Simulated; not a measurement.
# Rh2Mn2, PBE with spin-orbit coupling: a self-consistent calculation at fixed positions

Program: an electronic-structure code (development build), plane waves with its own PAW datasets. The cell is strained, with displaced atoms. It was generated, and needn't be a real material.

## Input

Lengths are in Å, energies in eV and positions fractional. Keys for the starting density, mixing and convergence are left out.

```yaml
crystal:
  lattice:
    - [6.033147, -0.079504, 0.008161]
    - [-0.039752, 3.01203, -0.049813]
    - [0.00408, -0.049813, 3.065459]
  atoms:
    - { symbol: Rh, position: [0.266566, 0.492275, 0.479564] }
    - { symbol: Rh, position: [0.742804, 0.4853, 0.494609] }
    - { symbol: Mn, position: [0.997849, 0.996091, 0.032026] }
    - { symbol: Mn, position: [0.4847, 0.043814, 0.008344] }
kpoints:
  mp_grid: { grid: [3, 6, 6], shift: [0.0, 0.5, 0.0] }
magnetization:
  noncollinear: true
  spin_orbit: true
scf:
  occupations: { method: fermi_dirac }
hamiltonian:
  pseudopotentials: { kind: paw_fr }
  xc: pbe
basis:
  ecutwfc: 420
```

## Result

- Free energy: -20605.6639 eV per cell, -5151.4160 eV per atom (its zero depends on the PAW datasets)
- Energy extrapolated to zero smearing: -20605.4625 eV per cell
- Valence electrons: 64
- k-points at the start of the run: 54
- Spin: spinor wavefunctions, with every site's spin moment under 0.01 μB

Electrons near each atom are the smooth valence density's integral over a sphere (radii in Å: Rh 1.40, Mn 1.40). The spheres may overlap, only waves up to 11 Å⁻¹ are summed, and the values aren't ionic charges.

| Atom | Electrons |
|---|---|
| Rh 1 | 16.38 |
| Rh 2 | 16.28 |
| Mn 3 | 14.51 |
| Mn 4 | 14.77 |

Long-wave Fourier components of the smooth valence density, as its integral over the cell times exp(-iG·r), in electrons:

| h k l | d, Å | Re | Im |
|---|---|---|---|
| 1 0 0 | 6.032 | -2.18 | -1.05 |
| 0 0 1 | 3.064 | -0.82 | -4.46 |
| 2 0 0 | 3.016 | -0.55 | 3.56 |
| 0 1 0 | 3.010 | -0.95 | -4.13 |
| 1 0 1 | 2.734 | 0.37 | -2.23 |
| 1 0 -1 | 2.730 | 2.25 | 0.36 |
| 1 -1 0 | 2.722 | 1.69 | -3.76 |
| 1 1 0 | 2.665 | 1.99 | 2.15 |
| 0 1 -1 | 2.183 | 30.8 | -0.14 |
| 2 -1 0 | 2.159 | 29.8 | 1.74 |
| 2 0 1 | 2.152 | 30.5 | 0.05 |
| 2 0 -1 | 2.147 | 29.8 | 1.73 |
| 0 1 1 | 2.113 | 29.4 | -1.74 |
| 2 1 0 | 2.103 | 29.7 | -0.08 |

A later search on this cell and these settings reached a state 513 meV per atom lower, so the state above isn't the ground state.
